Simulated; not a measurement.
# Ta2S4, a composed functional: a self-consistent calculation at fixed positions

Program: an electronic-structure code (development build), plane waves with its own PAW datasets. The cell matches entry 9007815 of the Crystallography Open Database, at 1.038 times its volume per atom.

## Input

Lengths are in Å, energies in eV and positions fractional. Keys for the starting density, mixing and convergence are left out.

```yaml
crystal:
  lattice:
    - [3.3554081, 0.0, 0.0]
    - [-1.67770405, 2.90587049, 0.0]
    - [0.0, 0.0, 12.24815083]
  atoms:
    - { symbol: Ta, position: [0.0, 0.0, 0.25] }
    - { symbol: Ta, position: [0.0, 0.0, 0.75] }
    - { symbol: S, position: [0.33333, 0.66667, 0.1212] }
    - { symbol: S, position: [0.66666, 0.33333, 0.6212] }
    - { symbol: S, position: [0.33333, 0.66667, 0.3788] }
    - { symbol: S, position: [0.66667, 0.33334, 0.8788] }
kpoints:
  mp_grid: { grid: [4, 4, 1], shift: [0, 0, 0] }
magnetization:
  spin_polarized: false
scf:
  occupations: { method: fermi_dirac, width: 0.0187 }
hamiltonian:
  pseudopotentials: { kind: paw }
  xc: { preset: r2scan0, exx: 0.204 }
basis:
  ecutwfc: 500
```

## Result

The hybrid ran on the mesh above. Its free energy and density were then corrected to a 6×6×2 mesh, by adding the change that an r2SCAN run showed between the two meshes.

- Free energy: -23511.0010 eV per cell, -3918.5002 eV per atom (its zero depends on the PAW datasets)
- Valence electrons: 50
- k-points at the start of the run: 4
- Spin: not polarised

Electrons near each atom are the smooth valence density's integral over a sphere (radii in Å: Ta 1.40, S 1.32). The spheres may overlap, only waves up to 11 Å⁻¹ are summed, and the values aren't ionic charges.

| Atom | Electrons |
|---|---|
| Ta 1 | 11.18 |
| Ta 2 | 11.18 |
| S 3 | 5.46 |
| S 4 | 5.46 |
| S 5 | 5.46 |
| S 6 | 5.46 |

Long-wave Fourier components of the smooth valence density, as its integral over the cell times exp(-iG·r), in electrons:

| h k l | d, Å | Re | Im |
|---|---|---|---|
| 0 0 2 | 6.124 | -20.4 | 0.00 |
| 0 0 4 | 3.062 | 2.49 | 0.00 |
| 0 1 0 | 2.906 | 7.50 | 0.00 |
| 1 0 0 | 2.906 | 7.50 | 0.00 |
| 1 -1 0 | 2.906 | 7.50 | 0.00 |
| 0 1 1 | 2.827 | 5.70 | 0.00 |
| 0 1 -1 | 2.827 | -5.70 | 0.00 |
| 1 0 1 | 2.827 | -5.70 | 0.00 |
| 1 0 -1 | 2.827 | 5.70 | 0.00 |
| 1 -1 1 | 2.827 | 5.70 | 0.00 |
| 1 -1 -1 | 2.827 | -5.70 | 0.00 |
| 0 1 2 | 2.625 | -11.0 | 0.00 |
| 0 1 -2 | 2.625 | -11.0 | 0.00 |
| 1 0 2 | 2.625 | -11.0 | 0.00 |

This state isn't known to be the ground state.
